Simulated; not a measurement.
# Ge2Se6Li4, r2SCAN: a self-consistent calculation at fixed positions

Program: an electronic-structure code (development build), plane waves with its own PAW datasets. The cell is a known structure type with other elements put in, at an estimated volume, with no exact symmetry. It was generated, and needn't be a real material.

## Input

Lengths are in Å, energies in eV and positions fractional. Keys for the starting density, mixing and convergence are left out.

```yaml
crystal:
  lattice:
    - [0.13585181, 6.95169666, -0.02035552]
    - [6.07347384, -3.35793772, 0.03843964]
    - [3.89035888, 0.09406841, -6.54455578]
  atoms:
    - { symbol: Ge, position: [0.161575, 0.447666, 0.858537] }
    - { symbol: Ge, position: [0.331835, 0.471937, 0.343808] }
    - { symbol: Se, position: [0.180187, 0.210199, 0.72904] }
    - { symbol: Se, position: [0.041631, 0.228547, 0.216215] }
    - { symbol: Se, position: [0.510835, 0.851506, 0.720998] }
    - { symbol: Se, position: [0.334321, 0.848506, 0.232687] }
    - { symbol: Se, position: [0.793813, 0.503454, 0.761517] }
    - { symbol: Se, position: [0.68432, 0.534764, 0.245248] }
    - { symbol: Li, position: [0.475407, 0.140957, 0.842746] }
    - { symbol: Li, position: [0.642003, 0.149354, 0.319203] }
    - { symbol: Li, position: [0.813824, 0.731275, 0.917661] }
    - { symbol: Li, position: [0.970457, 0.726455, 0.403938] }
kpoints:
  mp_grid: { grid: [3, 4, 3], shift: [0.0, 0.0, 0.5] }
magnetization:
  spin_polarized: false
scf:
  occupations: { method: fermi_dirac }
  lower_state_search: "off"
hamiltonian:
  pseudopotentials: { kind: paw }
  xc: r2scan
basis:
  ecutwfc: 500
```

## Result

- Free energy: -42304.1367 eV per cell, -3525.3447 eV per atom (its zero depends on the PAW datasets)
- Energy extrapolated to zero smearing: -42304.1340 eV per cell
- Valence electrons: 136
- k-points at the start of the run: 19
- Spin: not polarised

Electrons near each atom are the smooth valence density's integral over a sphere (radii in Å: Ge 1.40, Se 1.40, Li 1.40). The spheres may overlap, only waves up to 11 Å⁻¹ are summed, and the values aren't ionic charges.

| Atom | Electrons |
|---|---|
| Ge 1 | 12.93 |
| Ge 2 | 12.94 |
| Se 3 | 15.11 |
| Se 4 | 15.06 |
| Se 5 | 14.99 |
| Se 6 | 15.09 |
| Se 7 | 15.03 |
| Se 8 | 15.20 |
| Li 9 | 3.04 |
| Li 10 | 2.84 |
| Li 11 | 3.09 |
| Li 12 | 2.89 |

Long-wave Fourier components of the smooth valence density, as its integral over the cell times exp(-iG·r), in electrons:

| h k l | d, Å | Re | Im |
|---|---|---|---|
| 0 0 1 | 6.562 | 2.99 | -0.93 |
| 1 0 0 | 5.891 | -3.86 | -17.8 |
| 0 1 1 | 5.798 | 1.73 | -0.83 |
| 1 -1 0 | 5.729 | 5.75 | 16.5 |
| 0 1 0 | 5.292 | -26.8 | -6.10 |
| 1 0 1 | 5.186 | 5.06 | 4.46 |
| 1 -1 -1 | 5.040 | -3.49 | 4.19 |
| 1 0 -1 | 3.866 | 12.2 | -2.76 |
| 1 -1 1 | 3.834 | -5.25 | -2.22 |
| 0 1 2 | 3.773 | 12.4 | -19.1 |
| 1 1 1 | 3.586 | -8.33 | -42.5 |
| 2 -1 0 | 3.474 | 56.5 | 1.81 |
| 1 -2 -1 | 3.466 | 9.29 | -47.0 |
| 0 1 -1 | 3.369 | -5.54 | -4.79 |

This state isn't known to be the ground state.
